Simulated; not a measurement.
# Co2N4C2S, a composed functional: a self-consistent calculation at fixed positions

Program: an electronic-structure code (development build), plane waves with its own PAW datasets. The cell is a crystal's, with a point defect. It was generated, and needn't be a real material.

## Input

Lengths are in Å, energies in eV and positions fractional. Keys for the starting density, mixing and convergence are left out.

```yaml
crystal:
  lattice:
    - [1.737212, 3.009048, -5.3e-05]
    - [-1.73719, 3.009035, -3.0e-05]
    - [-6.8e-05, -0.000139, 10.154788]
  atoms:
    - { symbol: Co, position: [0.026953, 0.966987, 0.498503] }
    - { symbol: Co, position: [0.031716, 0.958625, 0.003381] }
    - { symbol: "N", position: [0.645439, 0.730319, 0.39232] }
    - { symbol: "N", position: [0.352935, 0.381491, 0.890588] }
    - { symbol: "N", position: [0.678538, 0.636081, 0.116798] }
    - { symbol: "N", position: [0.325577, 0.353115, 0.615729] }
    - { symbol: C, position: [0.647535, 0.692623, 0.232329] }
    - { symbol: C, position: [0.332452, 0.363387, 0.752017] }
    - { symbol: S, position: [0.354684, 0.338316, 0.290082] }
kpoints:
  mp_grid: { grid: [6, 6, 2], shift: [0.0, 0.0, 0.5] }
magnetization:
  spin_polarized: false
scf:
  occupations: { method: fermi_dirac, width: 0.0285 }
  lower_state_search: "off"
hamiltonian:
  pseudopotentials: { kind: paw }
  xc: { exchange: slater, correlation: none }
basis:
  ecutwfc: 420
```

## Result

- Free energy: -12729.4442 eV per cell, -1414.3827 eV per atom (its zero depends on the PAW datasets)
- Energy extrapolated to zero smearing: -12729.4347 eV per cell
- Valence electrons: 68
- k-points at the start of the run: 36
- Spin: not polarised

Electrons near each atom are the smooth valence density's integral over a sphere (radii in Å: Co 1.39, N 1.02, C 1.06, S 1.32). The spheres may overlap, only waves up to 11 Å⁻¹ are summed, and the values aren't ionic charges.

| Atom | Electrons |
|---|---|
| Co 1 | 16.23 |
| Co 2 | 16.12 |
| N 3 | 4.69 |
| N 4 | 4.81 |
| N 5 | 5.29 |
| N 6 | 4.83 |
| C 7 | 4.82 |
| C 8 | 4.17 |
| S 9 | 5.46 |

Long-wave Fourier components of the smooth valence density, as its integral over the cell times exp(-iG·r), in electrons:

| h k l | d, Å | Re | Im |
|---|---|---|---|
| 0 0 1 | 10.155 | -0.96 | -5.80 |
| 0 0 2 | 5.077 | 22.8 | 0.96 |
| 0 0 3 | 3.385 | 0.92 | 0.88 |
| 1 1 0 | 3.009 | 16.9 | 4.62 |
| 1 0 0 | 3.009 | 13.8 | -6.62 |
| 0 1 0 | 3.009 | 13.8 | 5.03 |
| 1 1 -1 | 2.885 | 10.3 | -2.61 |
| 1 1 1 | 2.885 | -7.10 | 1.34 |
| 1 0 -1 | 2.885 | -8.29 | -0.53 |
| 0 1 -1 | 2.885 | -9.75 | 1.80 |
| 0 1 1 | 2.885 | 6.60 | 0.03 |
| 1 0 1 | 2.885 | 8.64 | 1.88 |
| 1 1 -2 | 2.589 | 26.5 | -0.16 |
| 1 0 -2 | 2.589 | 23.4 | -1.49 |

This state isn't known to be the ground state.
